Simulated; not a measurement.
# IrAg2S2, PBE: a self-consistent calculation at fixed positions

Program: an electronic-structure code (development build), plane waves with its own PAW datasets. The cell is a known structure type with other elements put in, then strained and with its atoms displaced. It was generated, and needn't be a real material.

## Input

Lengths are in Å, energies in eV and positions fractional. Keys for the starting density, mixing and convergence are left out.

```yaml
crystal:
  lattice:
    - [4.100896, 0.020232, 0.0239]
    - [-2.032927, 3.556476, -0.018092]
    - [0.039201, -0.011632, 6.680573]
  atoms:
    - { symbol: Ir, position: [0.047366, 0.072107, 0.962505] }
    - { symbol: Ag, position: [0.382354, 0.647234, 0.627832] }
    - { symbol: Ag, position: [0.699705, 0.307359, 0.353443] }
    - { symbol: S, position: [0.395287, 0.687493, 0.285697] }
    - { symbol: S, position: [0.664409, 0.384074, 0.761104] }
kpoints:
  mp_grid: { grid: [5, 5, 3], shift: [0.0, 0.5, 0.0] }
magnetization:
  spin_polarized: false
scf:
  occupations: { method: fermi_dirac }
  lower_state_search: "off"
hamiltonian:
  pseudopotentials: { kind: paw }
  xc: pbe
basis:
  ecutwfc: 420
```

## Result

- Free energy: -28916.3384 eV per cell, -5783.2677 eV per atom (its zero depends on the PAW datasets)
- Energy extrapolated to zero smearing: -28916.2656 eV per cell
- Valence electrons: 67
- k-points at the start of the run: 38
- Spin: not polarised

Electrons near each atom are the smooth valence density's integral over a sphere (radii in Å: Ir 1.40, Ag 1.40, S 1.32). The spheres may overlap, only waves up to 11 Å⁻¹ are summed, and the values aren't ionic charges.

| Atom | Electrons |
|---|---|
| Ir 1 | 15.46 |
| Ag 2 | 18.40 |
| Ag 3 | 18.25 |
| S 4 | 5.51 |
| S 5 | 5.43 |

Long-wave Fourier components of the smooth valence density, as its integral over the cell times exp(-iG·r), in electrons:

| h k l | d, Å | Re | Im |
|---|---|---|---|
| 0 0 1 | 6.680 | -8.54 | 2.26 |
| 1 0 0 | 3.570 | -8.06 | 1.32 |
| 0 1 0 | 3.566 | -6.79 | -6.13 |
| 1 -1 0 | 3.540 | -2.39 | 6.90 |
| 0 0 2 | 3.340 | -0.14 | 6.32 |
| 1 0 1 | 3.160 | 32.1 | -4.44 |
| 0 1 -1 | 3.151 | 29.1 | -4.18 |
| 1 -1 1 | 3.143 | 6.14 | 6.54 |
| 0 1 1 | 3.142 | 5.60 | -5.70 |
| 1 0 -1 | 3.138 | 6.32 | -3.27 |
| 1 -1 -1 | 3.113 | 27.7 | -13.1 |
| 1 0 2 | 2.449 | -5.68 | 2.46 |
| 1 -1 2 | 2.444 | 25.6 | -1.07 |
| 0 1 -2 | 2.442 | -9.82 | -6.62 |

This state isn't known to be the ground state.
